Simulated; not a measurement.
# BaTiO3, PBE with spin-orbit coupling: a self-consistent calculation at fixed positions

Program: an electronic-structure code (development build), plane waves with its own PAW datasets. The cell matches entry 1559964 of the Crystallography Open Database, at 1.028 times its volume per atom.

## Input

Lengths are in Å, energies in eV and positions fractional. Keys for the starting density, mixing and convergence are left out.

```yaml
crystal:
  lattice:
    - [4.02688993, 0.0, 0.0]
    - [0.0, 4.02688993, 0.0]
    - [0.0, 0.0, 4.05973693]
  atoms:
    - { symbol: Ba, position: [0.0, 0.0, 0.0] }
    - { symbol: Ti, position: [0.5, 0.5, 0.522], spin: 1, spin_axis: [0.0, 0.0, 1.0] }
    - { symbol: O, position: [0.5, 0.5, 0.979] }
    - { symbol: O, position: [0.5, 0.0, 0.488] }
    - { symbol: O, position: [0.0, 0.5, 0.488] }
kpoints:
  mp_grid: { grid: [5, 5, 5], shift: [0.0, 0.0, 0.0] }
magnetization:
  noncollinear: true
  spin_orbit: true
scf:
  occupations: { method: cold, width: 0.0657 }
hamiltonian:
  pseudopotentials: { kind: paw_fr }
  xc: pbe
basis:
  ecutwfc: 420
```

## Result

- Free energy: -10164.4311 eV per cell, -2032.8862 eV per atom (its zero depends on the PAW datasets)
- Energy extrapolated to zero smearing: -10164.4311 eV per cell
- Valence electrons: 40
- k-points at the start of the run: 20
- Spin: spinor wavefunctions, with every site's spin moment under 0.01 μB

Electrons near each atom are the smooth valence density's integral over a sphere (radii in Å: Ba 1.40, Ti 1.40, O 0.95). The spheres may overlap, only waves up to 11 Å⁻¹ are summed, and the values aren't ionic charges.

| Atom | Electrons |
|---|---|
| Ba 1 | 7.43 |
| Ti 2 | 11.69 |
| O 3 | 5.70 |
| O 4 | 5.69 |
| O 5 | 5.69 |

Long-wave Fourier components of the smooth valence density, as its integral over the cell times exp(-iG·r), in electrons:

| h k l | d, Å | Re | Im |
|---|---|---|---|
| 0 0 1 | 4.060 | -8.49 | 1.12 |
| 0 1 0 | 4.027 | -8.52 | 0.00 |
| 1 0 0 | 4.027 | -8.52 | 0.00 |
| 0 1 1 | 2.859 | 5.61 | -1.56 |
| 0 1 -1 | 2.859 | 5.61 | 1.56 |
| 1 0 1 | 2.859 | 5.61 | -1.56 |
| 1 0 -1 | 2.859 | 5.61 | 1.56 |
| 1 1 0 | 2.847 | 5.59 | 0.00 |
| 1 -1 0 | 2.847 | 5.59 | 0.00 |
| 1 1 1 | 2.331 | 7.13 | 1.85 |
| 1 1 -1 | 2.331 | 7.13 | -1.85 |
| 1 -1 1 | 2.331 | 7.13 | 1.85 |
| 1 -1 -1 | 2.331 | 7.13 | -1.85 |
| 0 0 2 | 2.030 | 14.8 | 0.45 |

This state isn't known to be the ground state.
